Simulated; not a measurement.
# Cu4H2Cl4, a composed functional: a self-consistent calculation at fixed positions

Program: an electronic-structure code (development build), plane waves with its own PAW datasets. The cell is a known structure type with other elements put in, at an estimated volume. It was generated, and needn't be a real material.

## Input

Lengths are in Å, energies in eV and positions fractional. Keys for the starting density, mixing and convergence are left out.

```yaml
crystal:
  lattice:
    - [0.0, 4.83321599, 3.75564469]
    - [0.0, -4.83321599, 3.75564469]
    - [4.88153235, 0.0, -3.75564469]
  atoms:
    - { symbol: Cu, position: [0.0, 0.0, 0.0], spin: 1.0 }
    - { symbol: Cu, position: [0.5, 0.0, 0.5], spin: 1.0 }
    - { symbol: Cu, position: [0.5, 0.0, 0.0], spin: 1.0 }
    - { symbol: Cu, position: [0.5, 0.5, 0.5], spin: 1.0 }
    - { symbol: H, position: [0.375, 0.125, 0.25] }
    - { symbol: H, position: [0.625, 0.875, 0.75] }
    - { symbol: Cl, position: [0.074, 0.824, 0.648] }
    - { symbol: Cl, position: [0.676, 0.426, 0.852] }
    - { symbol: Cl, position: [0.926, 0.176, 0.352] }
    - { symbol: Cl, position: [0.324, 0.574, 0.148] }
kpoints:
  mp_grid: { grid: [4, 4, 4], shift: [0.0, 0.0, 0.0] }
magnetization:
  spin_polarized: true
scf:
  occupations: { method: fermi_dirac, width: 0.0518 }
hamiltonian:
  pseudopotentials: { kind: paw }
  xc:
    exchange: { pbe: { weight: 1.0, kappa: 1.112, mu: 0.2464 } }
    correlation: { pbe: 1.0 }
basis:
  ecutwfc: 420
```

## Result

- Free energy: -30943.5455 eV per cell, -3094.3546 eV per atom (its zero depends on the PAW datasets)
- Energy extrapolated to zero smearing: -30943.5396 eV per cell
- Valence electrons: 106
- k-points at the start of the run: 36 (the crystal's symmetry wasn't imposed)
- Spin: collinear, with every site's spin moment under 0.01 μB

Electrons near each atom are the smooth valence density's integral over a sphere (radii in Å: Cu 1.40, H 0.66, Cl 1.28). The spheres may overlap, only waves up to 11 Å⁻¹ are summed, and the values aren't ionic charges.

| Atom | Electrons |
|---|---|
| Cu 1 | 18.31 |
| Cu 2 | 18.31 |
| Cu 3 | 18.31 |
| Cu 4 | 18.31 |
| H 5 | 0.63 |
| H 6 | 0.63 |
| Cl 7 | 6.23 |
| Cl 8 | 6.23 |
| Cl 9 | 6.23 |
| Cl 10 | 6.23 |

Long-wave Fourier components of the smooth valence density, as its integral over the cell times exp(-iG·r), in electrons:

| h k l | d, Å | Re | Im |
|---|---|---|---|
| 0 1 0 | 5.069 | 30.3 | 0.00 |
| 1 0 0 | 5.069 | -30.3 | 0.00 |
| 0 1 -1 | 5.069 | 30.3 | 0.00 |
| 1 0 -1 | 5.069 | 30.3 | 0.00 |
| 1 -1 1 | 3.435 | 11.8 | 0.00 |
| 1 -1 -1 | 3.435 | -11.8 | 0.00 |
| 1 1 0 | 2.977 | 9.68 | 0.00 |
| 1 1 -2 | 2.977 | -9.68 | 0.00 |
| 0 2 -1 | 2.966 | 15.1 | 0.00 |
| 2 0 -1 | 2.966 | -15.1 | 0.00 |
| 0 1 1 | 2.853 | 19.9 | 0.00 |
| 1 0 1 | 2.853 | 19.9 | 0.00 |
| 0 1 -2 | 2.853 | 19.9 | 0.00 |
| 1 0 -2 | 2.853 | -19.9 | 0.00 |

This state isn't known to be the ground state.
